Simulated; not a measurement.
# B2Se2Hf2, PBE: a self-consistent calculation at fixed positions

Program: an electronic-structure code (development build), plane waves with its own PAW datasets. The cell is a known structure type with other elements put in, at an estimated volume. It was generated, and needn't be a real material.

## Input

Lengths are in Å, energies in eV and positions fractional. Keys for the starting density, mixing and convergence are left out.

```yaml
crystal:
  lattice:
    - [3.406813, 0.0, 0.0]
    - [0.0, 3.406813, 0.0]
    - [0.0, 0.0, 7.742757]
  atoms:
    - { symbol: B, position: [0.0, 0.0, 0.0] }
    - { symbol: B, position: [0.5, 0.5, 0.0] }
    - { symbol: Se, position: [0.0, 0.5, 0.615] }
    - { symbol: Se, position: [0.5, 0.0, 0.385] }
    - { symbol: Hf, position: [0.0, 0.5, 0.269] }
    - { symbol: Hf, position: [0.5, 0.0, 0.731] }
kpoints:
  mp_grid: { grid: [5, 5, 3], shift: [0.0, 0.0, 0.0] }
magnetization:
  spin_polarized: false
scf:
  occupations: { method: methfessel_paxton, width: 0.0155 }
  lower_state_search: "off"
hamiltonian:
  pseudopotentials: { kind: paw }
  xc: pbe
basis:
  ecutwfc: 420
```

## Result

- Free energy: -42693.5472 eV per cell, -7115.5912 eV per atom (its zero depends on the PAW datasets)
- Energy extrapolated to zero smearing: -42693.5471 eV per cell
- Valence electrons: 90
- k-points at the start of the run: 12
- Spin: not polarised

Electrons near each atom are the smooth valence density's integral over a sphere (radii in Å: B 1.15, Se 1.40, Hf 1.40). The spheres may overlap, only waves up to 11 Å⁻¹ are summed, and the values aren't ionic charges.

| Atom | Electrons |
|---|---|
| B 1 | 2.34 |
| B 2 | 2.34 |
| Se 3 | 15.55 |
| Se 4 | 15.55 |
| Hf 5 | 24.27 |
| Hf 6 | 24.27 |

Long-wave Fourier components of the smooth valence density, as its integral over the cell times exp(-iG·r), in electrons:

| h k l | d, Å | Re | Im |
|---|---|---|---|
| 0 0 1 | 7.743 | -22.8 | 0.00 |
| 0 0 2 | 3.871 | -32.2 | 0.00 |
| 0 1 1 | 3.118 | 0.00 | 20.6 |
| 0 1 -1 | 3.118 | 0.00 | -20.6 |
| 1 0 1 | 3.118 | 0.00 | -20.6 |
| 1 0 -1 | 3.118 | 0.00 | 20.6 |
| 0 0 3 | 2.581 | 23.7 | 0.00 |
| 0 1 2 | 2.558 | 0.00 | 11.9 |
| 0 1 -2 | 2.558 | 0.00 | -11.9 |
| 1 0 2 | 2.558 | 0.00 | -11.9 |
| 1 0 -2 | 2.558 | 0.00 | 11.9 |
| 1 1 0 | 2.409 | -46.3 | 0.00 |
| 1 -1 0 | 2.409 | -46.3 | 0.00 |
| 1 1 1 | 2.300 | 18.2 | 0.00 |

This state isn't known to be the ground state.
